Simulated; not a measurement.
# Ag8Ti4, a composed functional: a self-consistent calculation at fixed positions

Program: an electronic-structure code (development build), plane waves with its own PAW datasets. The cell is a known structure type with other elements put in, at an estimated volume. It was generated, and needn't be a real material.

## Input

Lengths are in Å, energies in eV and positions fractional. Keys for the starting density, mixing and convergence are left out.

```yaml
crystal:
  lattice:
    - [2.636915, 4.56727, 0.0]
    - [-2.636915, 4.56727, 0.0]
    - [0.0, 0.0, 8.661943]
  atoms:
    - { symbol: Ag, position: [0.0, 0.0, 0.0] }
    - { symbol: Ag, position: [0.0, 0.0, 0.5] }
    - { symbol: Ag, position: [0.82786, 0.82786, 0.25] }
    - { symbol: Ag, position: [0.17214, 0.65572, 0.75] }
    - { symbol: Ag, position: [0.34428, 0.82786, 0.25] }
    - { symbol: Ag, position: [0.17214, 0.17214, 0.75] }
    - { symbol: Ag, position: [0.82786, 0.34428, 0.25] }
    - { symbol: Ag, position: [0.65572, 0.17214, 0.75] }
    - { symbol: Ti, position: [0.3333, 0.3334, 0.06398] }
    - { symbol: Ti, position: [0.6666, 0.6667, 0.56398] }
    - { symbol: Ti, position: [0.3333, 0.3334, 0.43602] }
    - { symbol: Ti, position: [0.6667, 0.6667, 0.93602] }
kpoints:
  mp_grid: { grid: [4, 4, 2], shift: [0.0, 0.0, 0.0] }
magnetization:
  spin_polarized: false
scf:
  occupations: { method: fermi_dirac }
  lower_state_search: "off"
hamiltonian:
  pseudopotentials: { kind: paw }
  xc:
    exchange: { pbe: { weight: 1.0, kappa: 1.112, mu: 0.1053 } }
    correlation: { pbe: { weight: 1.0, beta: 0.05 } }
basis:
  ecutwfc: 420
```

## Result

- Free energy: -69917.4020 eV per cell, -5826.4502 eV per atom (its zero depends on the PAW datasets)
- Energy extrapolated to zero smearing: -69917.0338 eV per cell
- Valence electrons: 200
- k-points at the start of the run: 14
- Spin: not polarised

Electrons near each atom are the smooth valence density's integral over a sphere (radii in Å: Ag 1.40, Ti 1.40). The spheres may overlap, only waves up to 11 Å⁻¹ are summed, and the values aren't ionic charges.

| Atom | Electrons |
|---|---|
| Ag 1 | 18.30 |
| Ag 2 | 18.30 |
| Ag 3 | 18.35 |
| Ag 4 | 18.35 |
| Ag 5 | 18.35 |
| Ag 6 | 18.35 |
| Ag 7 | 18.35 |
| Ag 8 | 18.35 |
| Ti 9 | 10.54 |
| Ti 10 | 10.54 |
| Ti 11 | 10.54 |
| Ti 12 | 10.54 |

Long-wave Fourier components of the smooth valence density, as its integral over the cell times exp(-iG·r), in electrons:

| h k l | d, Å | Re | Im |
|---|---|---|---|
| 0 1 0 | 4.567 | 24.7 | 0.01 |
| 1 0 0 | 4.567 | 24.7 | 0.00 |
| 1 1 0 | 4.567 | 24.7 | 0.00 |
| 0 0 2 | 4.331 | -36.3 | 0.00 |
| 0 1 1 | 4.040 | 16.1 | 0.00 |
| 0 1 -1 | 4.040 | -16.1 | 0.00 |
| 1 0 1 | 4.040 | 16.1 | 0.00 |
| 1 0 -1 | 4.040 | -16.1 | 0.00 |
| 1 1 1 | 4.040 | -16.1 | 0.00 |
| 1 1 -1 | 4.040 | 16.1 | 0.00 |
| 0 1 2 | 3.143 | 5.78 | 0.00 |
| 0 1 -2 | 3.143 | 5.78 | 0.00 |
| 1 0 2 | 3.143 | 5.78 | 0.00 |
| 1 0 -2 | 3.143 | 5.78 | 0.00 |

This state isn't known to be the ground state.
